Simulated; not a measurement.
# As4Pa2, PBE: a self-consistent calculation at fixed positions

Program: an electronic-structure code (development build), plane waves with its own PAW datasets. The cell is strained, with displaced atoms. It was generated, and needn't be a real material.

## Input

Lengths are in Å, energies in eV and positions fractional. Keys for the starting density, mixing and convergence are left out.

```yaml
crystal:
  lattice:
    - [3.882753, -0.020712, -0.083714]
    - [-0.020712, 4.057945, -0.023864]
    - [-0.171457, -0.048877, 8.254341]
  atoms:
    - { symbol: As, position: [0.01267, 0.552744, 0.32217] }
    - { symbol: As, position: [0.530026, 0.016138, 0.702119] }
    - { symbol: As, position: [0.954962, 0.064027, 0.955888] }
    - { symbol: As, position: [0.450143, 0.495548, 0.999314] }
    - { symbol: Pa, position: [0.943759, 0.565351, 0.755977] }
    - { symbol: Pa, position: [0.526591, 0.117999, 0.268874] }
kpoints:
  mp_grid: { grid: [5, 5, 3], shift: [0.5, 0.0, 0.5] }
magnetization:
  spin_polarized: false
scf:
  occupations: { method: fermi_dirac }
  lower_state_search: "off"
hamiltonian:
  pseudopotentials: { kind: paw }
  xc: pbe
basis:
  ecutwfc: 420
```

## Result

- Free energy: -46722.0143 eV per cell, -7787.0024 eV per atom (its zero depends on the PAW datasets)
- Energy extrapolated to zero smearing: -46721.9342 eV per cell
- Valence electrons: 86
- k-points at the start of the run: 38
- Spin: not polarised

Electrons near each atom are the smooth valence density's integral over a sphere (radii in Å: As 1.40, Pa 1.40). The spheres may overlap, only waves up to 11 Å⁻¹ are summed, and the values aren't ionic charges.

| Atom | Electrons |
|---|---|
| As 1 | 14.37 |
| As 2 | 14.51 |
| As 3 | 14.50 |
| As 4 | 14.37 |
| Pa 5 | 10.11 |
| Pa 6 | 9.81 |

Long-wave Fourier components of the smooth valence density, as its integral over the cell times exp(-iG·r), in electrons:

| h k l | d, Å | Re | Im |
|---|---|---|---|
| 0 0 1 | 8.248 | 16.4 | 4.79 |
| 0 0 2 | 4.124 | -9.76 | 11.4 |
| 0 1 0 | 4.058 | -1.79 | -4.25 |
| 1 0 0 | 3.880 | 0.06 | 4.50 |
| 0 1 -1 | 3.659 | 0.53 | -18.0 |
| 0 1 1 | 3.623 | -2.00 | 7.57 |
| 1 0 -1 | 3.570 | 3.83 | 5.16 |
| 1 0 1 | 3.455 | -5.67 | -6.78 |
| 0 1 -2 | 2.910 | -2.96 | 4.45 |
| 1 0 -2 | 2.888 | 0.72 | -21.6 |
| 0 1 2 | 2.875 | -4.17 | -11.4 |
| 1 -1 0 | 2.820 | -8.53 | 2.18 |
| 1 1 0 | 2.789 | -5.85 | 12.0 |
| 1 0 2 | 2.768 | 0.69 | 13.3 |

This state isn't known to be the ground state.
